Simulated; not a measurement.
# S2Ti, r2SCAN +U with spin-orbit coupling: a self-consistent calculation at fixed positions

Program: an electronic-structure code (development build), plane waves with its own PAW datasets. The cell is a known structure type with other elements put in, at an estimated volume. It was generated, and needn't be a real material.

## Input

Lengths are in Å, energies in eV and positions fractional. Keys for the starting density, mixing and convergence are left out.

```yaml
crystal:
  lattice:
    - [3.372786, 0.0, 0.0]
    - [-1.686393, 2.92092, 0.0]
    - [0.0, 0.0, 5.701796]
  atoms:
    - { symbol: S, position: [0.3333, 0.6667, 0.25] }
    - { symbol: S, position: [0.6667, 0.3333, 0.75] }
    - { symbol: Ti, position: [0.0, 0.0, 0.0], spin: 1, spin_axis: [0.0, 0.0, 1.0] }
kpoints:
  mp_grid: { grid: [6, 6, 3], shift: [0.0, 0.0, 0.0] }
magnetization:
  noncollinear: true
  spin_orbit: true
scf:
  occupations: { method: methfessel_paxton, width: 0.0286 }
hamiltonian:
  pseudopotentials: { kind: paw_fr }
  xc: r2scan
  hubbard:
    projectors: all-electron-ortho-atomic
    sites: [{ species: Ti, l: d, u_eff: 2.45 }]
basis:
  ecutwfc: 500
```

## Result

- Free energy: -4316.8874 eV per cell, -1438.9625 eV per atom (its zero depends on the PAW datasets)
- Energy extrapolated to zero smearing: -4316.8874 eV per cell
- Valence electrons: 24
- k-points at the start of the run: 34
- Spin: spinor wavefunctions, with every site's spin moment under 0.01 μB

Electrons near each atom are the smooth valence density's integral over a sphere (radii in Å: S 1.32, Ti 1.40). The spheres may overlap, only waves up to 11 Å⁻¹ are summed, and the values aren't ionic charges.

| Atom | Electrons |
|---|---|
| S 1 | 5.45 |
| S 2 | 5.45 |
| Ti 3 | 11.05 |

Eigenvalues of the Hubbard occupation matrices (spin and orbital together):

- Ti 3 3d: 0.14 0.14 0.16 0.16 0.16 0.16 0.41 0.41 0.41 0.41

Long-wave Fourier components of the smooth valence density, as its integral over the cell times exp(-iG·r), in electrons:

| h k l | d, Å | Re | Im |
|---|---|---|---|
| 0 0 1 | 5.702 | 10.0 | 0.00 |
| 0 1 0 | 2.921 | 4.48 | 0.00 |
| 1 0 0 | 2.921 | 4.48 | 0.00 |
| 1 -1 0 | 2.921 | 4.48 | 0.00 |
| 0 0 2 | 2.851 | 2.08 | 0.00 |
| 0 1 1 | 2.600 | 9.73 | 0.00 |
| 0 1 -1 | 2.600 | 2.83 | 0.00 |
| 1 0 1 | 2.600 | 2.83 | 0.00 |
| 1 0 -1 | 2.600 | 9.73 | 0.00 |
| 1 -1 1 | 2.600 | 9.73 | 0.00 |
| 1 -1 -1 | 2.600 | 2.83 | 0.00 |
| 0 1 2 | 2.040 | 5.94 | 0.00 |
| 0 1 -2 | 2.040 | 5.62 | 0.00 |
| 1 0 2 | 2.040 | 5.62 | 0.00 |

This state isn't known to be the ground state.
